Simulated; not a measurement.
# Sn4Ga2Nb10, r2SCAN: a self-consistent calculation at fixed positions

Program: an electronic-structure code (development build), plane waves with its own PAW datasets. The cell is a slab in vacuum. It was generated, and needn't be a real material.

## Input

Lengths are in Å, energies in eV and positions fractional. Keys for the starting density, mixing and convergence are left out.

```yaml
crystal:
  lattice:
    - [7.858858, 0.0, 0.0]
    - [0.618268, -7.999459, 0.0]
    - [0.0, 0.0, 21.50043994]
  atoms:
    - { symbol: Sn, position: [0.425778, 0.765743, 0.47847356] }
    - { symbol: Sn, position: [0.072204, 0.389827, 0.49771373] }
    - { symbol: Sn, position: [0.505257, 0.165041, 0.39534075] }
    - { symbol: Sn, position: [0.692464, 0.336455, 0.5895462] }
    - { symbol: Ga, position: [0.843834, 0.812034, 0.58973668] }
    - { symbol: Ga, position: [0.92749, 0.883333, 0.49608485] }
    - { symbol: Nb, position: [0.354754, 0.31426, 0.5879854] }
    - { symbol: Nb, position: [0.405702, 0.429086, 0.48001526] }
    - { symbol: Nb, position: [0.809826, 0.24596, 0.43313263] }
    - { symbol: Nb, position: [0.530455, 0.678142, 0.60465925] }
    - { symbol: Nb, position: [0.13205, 0.690776, 0.41441313] }
    - { symbol: Nb, position: [0.232288, 0.073174, 0.48771061] }
    - { symbol: Nb, position: [0.135727, 0.694745, 0.56319465] }
    - { symbol: Nb, position: [0.763343, 0.589657, 0.49577616] }
    - { symbol: Nb, position: [0.589755, 0.030924, 0.53198036] }
    - { symbol: Nb, position: [0.991194, 0.08503, 0.58778478] }
kpoints:
  mp_grid: { grid: [3, 3, 1], shift: [0.5, 0.0, 0.0] }
magnetization:
  spin_polarized: false
scf:
  occupations: { method: fermi_dirac }
  lower_state_search: "off"
hamiltonian:
  pseudopotentials: { kind: paw }
  xc: r2scan
efield:
  axis: 3
  dipole_correction: true
  amplitude: 0.268
basis:
  ecutwfc: 500
```

## Result

- Free energy: -77353.6038 eV per cell, -4834.6002 eV per atom (its zero depends on the PAW datasets)
- Energy extrapolated to zero smearing: -77353.3150 eV per cell
- Valence electrons: 212
- k-points at the start of the run: 5
- Spin: not polarised

Electrons near each atom are the smooth valence density's integral over a sphere (radii in Å: Sn 1.40, Ga 1.40, Nb 1.40). The spheres may overlap, only waves up to 11 Å⁻¹ are summed, and the values aren't ionic charges.

| Atom | Electrons |
|---|---|
| Sn 1 | 12.56 |
| Sn 2 | 12.58 |
| Sn 3 | 12.31 |
| Sn 4 | 12.40 |
| Ga 5 | 12.57 |
| Ga 6 | 12.49 |
| Nb 7 | 11.31 |
| Nb 8 | 11.37 |
| Nb 9 | 11.06 |
| Nb 10 | 11.05 |
| Nb 11 | 11.06 |
| Nb 12 | 11.18 |
| Nb 13 | 11.16 |
| Nb 14 | 11.13 |
| Nb 15 | 11.08 |
| Nb 16 | 11.17 |

Long-wave Fourier components of the smooth valence density, as its integral over the cell times exp(-iG·r), in electrons:

| h k l | d, Å | Re | Im |
|---|---|---|---|
| 0 0 1 | 21.500 | -191 | 17.3 |
| 0 0 2 | 10.750 | 138 | -27.6 |
| 0 1 0 | 8.000 | -0.90 | -0.26 |
| 1 0 0 | 7.835 | -4.08 | 3.53 |
| 0 1 1 | 7.497 | -5.72 | -3.00 |
| 0 1 -1 | 7.497 | 7.74 | 0.97 |
| 1 0 1 | 7.362 | -6.63 | 0.31 |
| 1 0 -1 | 7.362 | 9.80 | -3.87 |
| 0 0 3 | 7.167 | -72.1 | 26.9 |
| 0 1 2 | 6.418 | 9.00 | 6.04 |
| 0 1 -2 | 6.418 | -11.5 | 2.27 |
| 1 0 2 | 6.332 | 17.6 | -6.17 |
| 1 0 -2 | 6.332 | -9.21 | 0.82 |
| 1 1 0 | 5.827 | 11.0 | 22.4 |

This state isn't known to be the ground state.
